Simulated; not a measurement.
# C6V4Zr3, PBE: a self-consistent calculation at fixed positions

Program: an electronic-structure code (development build), plane waves with its own PAW datasets. The cell is a known structure type with other elements put in, then strained and with its atoms displaced. It was generated, and needn't be a real material.

## Input

Lengths are in Å, energies in eV and positions fractional. Keys for the starting density, mixing and convergence are left out.

```yaml
crystal:
  lattice:
    - [1.734797, 2.973818, 0.040333]
    - [-1.68044, 2.942434, 0.027877]
    - [0.043165, -1.778324, 15.877937]
  atoms:
    - { symbol: C, position: [0.972535, 0.045306, 0.000119] }
    - { symbol: V, position: [0.530714, 0.537931, 0.605247] }
    - { symbol: C, position: [0.386543, 0.397888, 0.165191] }
    - { symbol: Zr, position: [0.933166, 0.91216, 0.746415] }
    - { symbol: C, position: [0.226917, 0.226882, 0.651571] }
    - { symbol: V, position: [0.416827, 0.475432, 0.340629] }
    - { symbol: C, position: [0.628469, 0.638709, 0.825237] }
    - { symbol: C, position: [0.542087, 0.472191, 0.492934] }
    - { symbol: V, position: [0.08189, 0.046764, 0.220618] }
    - { symbol: C, position: [0.09361, 0.124419, 0.332247] }
    - { symbol: V, position: [0.137235, 0.125219, 0.472728] }
    - { symbol: Zr, position: [0.278868, 0.317824, 0.916959] }
    - { symbol: Zr, position: [0.702267, 0.67735, 0.076591] }
kpoints:
  mp_grid: { grid: [6, 6, 2], shift: [0.5, 0.5, 0.0] }
magnetization:
  spin_polarized: false
scf:
  occupations: { method: fermi_dirac }
  lower_state_search: "off"
hamiltonian:
  pseudopotentials: { kind: paw }
  xc: pbe
basis:
  ecutwfc: 420
```

## Result

- Free energy: -25711.9739 eV per cell, -1977.8441 eV per atom (its zero depends on the PAW datasets)
- Energy extrapolated to zero smearing: -25711.8603 eV per cell
- Valence electrons: 112
- k-points at the start of the run: 36
- Spin: not polarised

Electrons near each atom are the smooth valence density's integral over a sphere (radii in Å: C 1.06, V 1.40, Zr 1.40). The spheres may overlap, only waves up to 11 Å⁻¹ are summed, and the values aren't ionic charges.

| Atom | Electrons |
|---|---|
| C 1 | 3.86 |
| V 2 | 12.97 |
| C 3 | 3.79 |
| Zr 4 | 10.20 |
| C 5 | 3.81 |
| V 6 | 12.79 |
| C 7 | 3.77 |
| C 8 | 4.20 |
| V 9 | 12.94 |
| C 10 | 4.24 |
| V 11 | 12.80 |
| Zr 12 | 10.17 |
| Zr 13 | 10.30 |

Long-wave Fourier components of the smooth valence density, as its integral over the cell times exp(-iG·r), in electrons:

| h k l | d, Å | Re | Im |
|---|---|---|---|
| 0 0 1 | 15.897 | -7.42 | -5.84 |
| 0 0 2 | 7.949 | -0.83 | -1.27 |
| 0 0 3 | 5.299 | 1.74 | 3.32 |
| 0 0 4 | 3.974 | 0.75 | 0.19 |
| 0 0 5 | 3.179 | -2.04 | -0.17 |
| 1 0 0 | 2.978 | -1.18 | -13.1 |
| 1 0 -1 | 2.951 | 14.1 | 10.8 |
| 1 1 -1 | 2.947 | -7.95 | 14.3 |
| 1 1 0 | 2.943 | 16.5 | -12.0 |
| 0 1 0 | 2.930 | -3.88 | -9.17 |
| 0 1 -1 | 2.910 | 9.86 | 9.10 |
| 1 0 1 | 2.904 | -2.94 | 5.33 |
| 1 1 -2 | 2.854 | -1.60 | -6.71 |
| 0 1 1 | 2.853 | -2.00 | 3.50 |

This state isn't known to be the ground state.
